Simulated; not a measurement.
# F6BiCs3, r2SCAN: a self-consistent calculation at fixed positions

Program: an electronic-structure code (development build), plane waves with its own PAW datasets. The cell is a known structure type with other elements put in, at an estimated volume. It was generated, and needn't be a real material.

## Input

Lengths are in Å, energies in eV and positions fractional. Keys for the starting density, mixing and convergence are left out.

```yaml
crystal:
  lattice:
    - [0.0, 6.793337, 0.0]
    - [6.793337, 0.0, 0.0]
    - [3.396668, 3.396668, -4.822369]
  atoms:
    - { symbol: F, position: [0.0, 0.29, 0.0] }
    - { symbol: F, position: [0.29, 0.0, 0.0] }
    - { symbol: F, position: [0.0, 0.71, 0.0] }
    - { symbol: F, position: [0.71, 0.0, 0.0] }
    - { symbol: Bi, position: [0.0, 0.0, 0.0] }
    - { symbol: F, position: [0.21, 0.21, 0.58] }
    - { symbol: F, position: [0.79, 0.79, 0.42] }
    - { symbol: Cs, position: [0.5, 0.5, 0.0] }
    - { symbol: Cs, position: [0.75, 0.25, 0.5] }
    - { symbol: Cs, position: [0.25, 0.75, 0.5] }
kpoints:
  mp_grid: { grid: [3, 3, 4], shift: [0.0, 0.0, 0.0] }
magnetization:
  spin_polarized: false
scf:
  occupations: { method: tetrahedron }
  lower_state_search: "off"
hamiltonian:
  pseudopotentials: { kind: paw }
  xc: r2scan
basis:
  ecutwfc: 500
```

## Result

- Free energy: -34333.2092 eV per cell, -3433.3209 eV per atom (its zero depends on the PAW datasets)
- Valence electrons: 84
- k-points at the start of the run: 14
- Spin: not polarised

Electrons near each atom are the smooth valence density's integral over a sphere (radii in Å: F 0.96, Bi 1.40, Cs 1.40). The spheres may overlap, only waves up to 11 Å⁻¹ are summed, and the values aren't ionic charges.

| Atom | Electrons |
|---|---|
| F 1 | 6.83 |
| F 2 | 6.83 |
| F 3 | 6.83 |
| F 4 | 6.83 |
| Bi 5 | 13.72 |
| F 6 | 6.79 |
| F 7 | 6.79 |
| Cs 8 | 6.69 |
| Cs 9 | 6.71 |
| Cs 10 | 6.71 |

Long-wave Fourier components of the smooth valence density, as its integral over the cell times exp(-iG·r), in electrons:

| h k l | d, Å | Re | Im |
|---|---|---|---|
| 0 1 0 | 5.554 | 19.0 | 0.00 |
| 0 1 1 | 5.554 | 19.0 | 0.00 |
| 1 0 0 | 5.554 | 19.0 | 0.00 |
| 1 0 1 | 5.554 | 19.0 | 0.00 |
| 0 0 1 | 4.822 | 20.2 | 0.00 |
| 1 -1 0 | 4.804 | 11.9 | 0.00 |
| 1 1 1 | 4.804 | 11.9 | 0.00 |
| 1 1 0 | 3.403 | 3.83 | 0.00 |
| 1 1 2 | 3.403 | 3.83 | 0.00 |
| 1 -1 1 | 3.403 | 3.83 | 0.00 |
| 1 -1 -1 | 3.403 | 3.83 | 0.00 |
| 0 2 1 | 3.397 | 33.5 | 0.00 |
| 2 0 1 | 3.397 | 33.5 | 0.00 |
| 0 1 2 | 2.906 | 5.60 | 0.00 |

This state isn't known to be the ground state.
